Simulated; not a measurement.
# Si2Pt2Y, a composed functional: a self-consistent calculation at fixed positions

Program: an electronic-structure code (development build), plane waves with its own PAW datasets. The cell is a known structure type with other elements put in, then strained and with its atoms displaced. It was generated, and needn't be a real material.

## Input

Lengths are in Å, energies in eV and positions fractional. Keys for the starting density, mixing and convergence are left out.

```yaml
crystal:
  lattice:
    - [-0.037745, 4.115811, -0.033887]
    - [4.204568, -0.037745, 0.015681]
    - [2.064981, 2.07886, -4.90031]
  atoms:
    - { symbol: Si, position: [0.406432, 0.424412, 0.240044] }
    - { symbol: Si, position: [0.599238, 0.599849, 0.760021] }
    - { symbol: Pt, position: [0.702331, 0.203139, 0.501354] }
    - { symbol: Pt, position: [0.221958, 0.703747, 0.488427] }
    - { symbol: "Y", position: [0.981362, 0.981263, 0.000753] }
kpoints:
  mp_grid: { grid: [3, 3, 2], shift: [0, 0, 0] }
magnetization:
  spin_polarized: false
scf:
  occupations: { method: fermi_dirac }
hamiltonian:
  pseudopotentials: { kind: paw }
  xc: { exchange: pbe, correlation: pbe, exx: { coeff: 0.073 } }
basis:
  ecutwfc: 420
```

## Result

The hybrid ran on the mesh above. Its free energy and density were then corrected to a 5×5×4 mesh, by adding the change that a PBE run showed between the two meshes.

- Free energy: -30171.1145 eV per cell, -6034.2229 eV per atom (its zero depends on the PAW datasets)
- Valence electrons: 55
- k-points at the start of the run: 10
- Spin: not polarised

Electrons near each atom are the smooth valence density's integral over a sphere (radii in Å: Si 1.40, Pt 1.40, Y 1.40). The spheres may overlap, only waves up to 11 Å⁻¹ are summed, and the values aren't ionic charges.

| Atom | Electrons |
|---|---|
| Si 1 | 4.39 |
| Si 2 | 3.87 |
| Pt 3 | 17.33 |
| Pt 4 | 17.41 |
| Y 5 | 8.86 |

Long-wave Fourier components of the smooth valence density, as its integral over the cell times exp(-iG·r), in electrons:

| h k l | d, Å | Re | Im |
|---|---|---|---|
| 0 0 1 | 4.891 | -21.1 | -1.00 |
| 0 1 0 | 3.873 | 3.52 | 1.06 |
| 0 1 1 | 3.852 | 5.51 | 1.26 |
| 1 0 1 | 3.815 | 4.87 | 0.94 |
| 1 0 0 | 3.771 | 1.98 | 0.45 |
| 1 -1 0 | 2.968 | -14.3 | 1.32 |
| 1 1 1 | 2.914 | -11.2 | -10.5 |
| 0 1 -1 | 2.586 | 4.04 | 0.27 |
| 1 0 2 | 2.576 | 5.50 | 0.52 |
| 0 1 2 | 2.567 | 3.75 | -0.17 |
| 1 -1 1 | 2.556 | 22.7 | -0.43 |
| 1 0 -1 | 2.535 | 6.52 | 0.88 |
| 1 -1 -1 | 2.518 | 22.0 | -1.57 |
| 1 1 2 | 2.511 | 18.5 | 11.1 |

This state isn't known to be the ground state.
